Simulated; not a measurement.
# NiBr2, r2SCAN: a self-consistent calculation at fixed positions

Program: an electronic-structure code (development build), plane waves with its own PAW datasets. The cell is disordered. It was generated, and needn't be a real material.

## Input

Lengths are in Å, energies in eV and positions fractional. Keys for the starting density, mixing and convergence are left out.

```yaml
crystal:
  lattice:
    - [4.966365, -0.113528, 0.35698]
    - [0.13588, 3.846628, -0.319217]
    - [-0.017585, -0.36944, 4.205292]
  atoms:
    - { symbol: Ni, position: [0.270472, 0.503702, 0.701532] }
    - { symbol: Br, position: [0.855791, 0.973299, 0.573244] }
    - { symbol: Br, position: [0.469779, 0.059343, 0.132533] }
kpoints:
  mp_grid: { grid: [4, 5, 4], shift: [0.0, 0.0, 0.5] }
magnetization:
  spin_polarized: false
scf:
  occupations: { method: methfessel_paxton, width: 0.0121 }
  lower_state_search: "off"
hamiltonian:
  pseudopotentials: { kind: paw }
  xc: r2scan
basis:
  ecutwfc: 500
```

## Result

- Free energy: -11429.1800 eV per cell, -3809.7267 eV per atom (its zero depends on the PAW datasets)
- Energy extrapolated to zero smearing: -11429.1800 eV per cell
- Valence electrons: 32
- k-points at the start of the run: 40
- Spin: not polarised

Electrons near each atom are the smooth valence density's integral over a sphere (radii in Å: Ni 1.38, Br 1.40). The spheres may overlap, only waves up to 11 Å⁻¹ are summed, and the values aren't ionic charges.

| Atom | Electrons |
|---|---|
| Ni 1 | 16.79 |
| Br 2 | 5.96 |
| Br 3 | 5.96 |

Long-wave Fourier components of the smooth valence density, as the integral over the cell of the density times exp(-iG·r), in electrons:

| h k l | d, Å | Re | Im |
|---|---|---|---|
| 1 0 0 | 4.968 | -3.79 | -12.8 |
| 0 0 1 | 4.150 | -5.53 | 13.2 |
| 0 1 0 | 3.806 | -7.18 | -0.46 |
| 1 0 1 | 3.303 | 8.18 | 3.04 |
| 1 0 -1 | 3.079 | -14.6 | 0.31 |
| 0 1 -1 | 3.078 | 4.66 | 12.5 |
| 1 1 0 | 3.048 | 0.63 | 16.5 |
| 1 -1 0 | 2.994 | 1.18 | 13.8 |
| 1 -1 1 | 2.662 | -16.7 | -2.55 |
| 0 1 1 | 2.593 | 2.32 | -13.4 |
| 1 1 -1 | 2.573 | 9.63 | -8.73 |
| 2 0 0 | 2.484 | -10.7 | 5.66 |
| 1 1 1 | 2.355 | -13.8 | -1.41 |
| 1 -1 -1 | 2.247 | 9.90 | -7.06 |

This state isn't known to be the ground state. Spin polarisation was switched off, and a magnetic state may lie much lower.
